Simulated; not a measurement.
# Br6Ru2, a composed functional: a self-consistent calculation at fixed positions

Program: an electronic-structure code (development build), plane waves with its own PAW datasets. The cell is a known structure type with other elements put in, at an estimated volume. It was generated, and needn't be a real material.

## Input

Lengths are in Å, energies in eV and positions fractional. Keys for the starting density, mixing and convergence are left out.

```yaml
crystal:
  lattice:
    - [6.496258, 0.0, 0.0]
    - [-3.248129, 5.625929, 0.0]
    - [0.0, 0.0, 5.995649]
  atoms:
    - { symbol: Br, position: [0.31, 0.0, 0.25] }
    - { symbol: Br, position: [0.31, 0.31, 0.75] }
    - { symbol: Br, position: [0.0, 0.31, 0.25] }
    - { symbol: Br, position: [0.69, 0.0, 0.75] }
    - { symbol: Br, position: [0.69, 0.69, 0.25] }
    - { symbol: Br, position: [0.0, 0.69, 0.75] }
    - { symbol: Ru, position: [0.0, 0.0, 0.0] }
    - { symbol: Ru, position: [0.0, 0.0, 0.5] }
kpoints:
  mp_grid: { grid: [2, 2, 2], shift: [0, 0, 0] }
magnetization:
  spin_polarized: false
scf:
  occupations: { method: gaussian, width: 0.2204 }
hamiltonian:
  pseudopotentials: { kind: paw }
  xc:
    exchange: pbe
    correlation: pbe
    exx: [{ coeff: 0.245, omega: 0.45 }, { coeff: 0.105 }]
basis:
  ecutwfc: 420
```

## Result

The hybrid ran on the mesh above. Its free energy and density were then corrected to a 3×3×3 mesh, by adding the change that a PBE run showed between the two meshes.

- Free energy: -28472.5973 eV per cell, -3559.0747 eV per atom (its zero depends on the PAW datasets)
- Valence electrons: 74
- k-points at the start of the run: 4
- Spin: not polarised

Electrons near each atom are the smooth valence density's integral over a sphere (radii in Å: Br 1.40, Ru 1.40). The spheres may overlap, only waves up to 11 Å⁻¹ are summed, and the values aren't ionic charges.

| Atom | Electrons |
|---|---|
| Br 1 | 6.12 |
| Br 2 | 6.12 |
| Br 3 | 6.12 |
| Br 4 | 6.12 |
| Br 5 | 6.12 |
| Br 6 | 6.12 |
| Ru 7 | 15.10 |
| Ru 8 | 15.10 |

Long-wave Fourier components of the smooth valence density, as its integral over the cell times exp(-iG·r), in electrons:

| h k l | d, Å | Re | Im |
|---|---|---|---|
| 0 1 0 | 5.626 | 30.0 | 0.00 |
| 1 0 0 | 5.626 | 30.0 | 0.00 |
| 1 -1 0 | 5.626 | 30.0 | 0.00 |
| 1 1 0 | 3.248 | 11.1 | 0.00 |
| 1 -2 0 | 3.248 | 11.1 | 0.00 |
| 2 -1 0 | 3.248 | 11.1 | 0.00 |
| 0 0 2 | 2.998 | 2.08 | 0.00 |
| 1 1 1 | 2.856 | -12.9 | 0.00 |
| 1 1 -1 | 2.856 | 12.9 | 0.00 |
| 1 -2 1 | 2.856 | -12.9 | 0.00 |
| 1 -2 -1 | 2.856 | 12.9 | 0.00 |
| 2 -1 1 | 2.856 | 12.9 | 0.00 |
| 2 -1 -1 | 2.856 | -12.9 | 0.00 |
| 0 2 0 | 2.813 | 15.3 | 0.00 |

This state isn't known to be the ground state.
